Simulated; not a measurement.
# F10Ag2B2, a composed functional: a self-consistent calculation at fixed positions

Program: an electronic-structure code (development build), plane waves with its own PAW datasets. The cell is strained, with displaced atoms. It was generated, and needn't be a real material.

## Input

Lengths are in Å, energies in eV and positions fractional. Keys for the starting density, mixing and convergence are left out.

```yaml
crystal:
  lattice:
    - [6.747215, 0.089209, -0.066386]
    - [0.089209, 6.376703, -0.096948]
    - [-0.039751, -0.058052, 3.816016]
  atoms:
    - { symbol: F, position: [0.309009, 0.567512, 0.161248] }
    - { symbol: F, position: [0.935318, 0.295488, 0.185831] }
    - { symbol: F, position: [0.201673, 0.890826, 0.224167] }
    - { symbol: F, position: [0.577242, 0.198628, 0.232472] }
    - { symbol: F, position: [0.709724, 0.40321, 0.750139] }
    - { symbol: F, position: [0.090571, 0.700456, 0.77129] }
    - { symbol: F, position: [0.795161, 0.114399, 0.812946] }
    - { symbol: F, position: [0.433359, 0.808746, 0.825413] }
    - { symbol: F, position: [0.246062, 0.245143, 0.660422] }
    - { symbol: F, position: [0.76209, 0.7414, 0.291299] }
    - { symbol: Ag, position: [0.240439, 0.255172, 0.189547] }
    - { symbol: Ag, position: [0.727804, 0.752542, 0.839423] }
    - { symbol: B, position: [0.277238, 0.766492, 0.044711] }
    - { symbol: B, position: [0.768451, 0.24496, 0.993339] }
kpoints:
  mp_grid: { grid: [3, 3, 5], shift: [0.0, 0.0, 0.0] }
magnetization:
  spin_polarized: false
scf:
  occupations: { method: fermi_dirac }
  lower_state_search: "off"
hamiltonian:
  pseudopotentials: { kind: paw }
  xc:
    exchange: { pbe: { weight: 1.0, kappa: 0.463, mu: 0.2501 } }
    correlation: { pbe: { weight: 1.0, beta: 0.0388 } }
basis:
  ecutwfc: 420
```

## Result

- Free energy: -23636.1890 eV per cell, -1688.2992 eV per atom (its zero depends on the PAW datasets)
- Energy extrapolated to zero smearing: -23636.1450 eV per cell
- Valence electrons: 114
- k-points at the start of the run: 23
- Spin: not polarised

Electrons near each atom are the smooth valence density's integral over a sphere (radii in Å: F 0.96, Ag 1.40, B 1.15). The spheres may overlap, only waves up to 11 Å⁻¹ are summed, and the values aren't ionic charges.

| Atom | Electrons |
|---|---|
| F 1 | 6.89 |
| F 2 | 6.88 |
| F 3 | 7.03 |
| F 4 | 6.71 |
| F 5 | 6.83 |
| F 6 | 6.70 |
| F 7 | 7.13 |
| F 8 | 6.87 |
| F 9 | 6.80 |
| F 10 | 6.82 |
| Ag 11 | 18.52 |
| Ag 12 | 18.58 |
| B 13 | 7.15 |
| B 14 | 7.61 |

Long-wave Fourier components of the smooth valence density, as its integral over the cell times exp(-iG·r), in electrons:

| h k l | d, Å | Re | Im |
|---|---|---|---|
| 1 0 0 | 6.744 | -1.25 | -0.41 |
| 0 1 0 | 6.373 | -1.03 | -1.43 |
| 1 1 0 | 4.695 | -16.5 | -3.02 |
| 1 -1 0 | 4.571 | 14.1 | 4.37 |
| 0 0 1 | 3.814 | 24.2 | -1.82 |
| 2 0 0 | 3.372 | -45.5 | -4.73 |
| 1 0 -1 | 3.348 | 23.0 | 3.94 |
| 0 1 -1 | 3.317 | 21.2 | 4.40 |
| 1 0 1 | 3.292 | -25.5 | -0.14 |
| 0 1 1 | 3.230 | -20.9 | 4.46 |
| 0 2 0 | 3.186 | -49.9 | 1.54 |
| 2 1 0 | 3.014 | 3.48 | -0.14 |
| 1 1 -1 | 3.014 | -2.04 | -4.15 |
| 2 -1 0 | 2.948 | -0.79 | -1.76 |

This state isn't known to be the ground state.
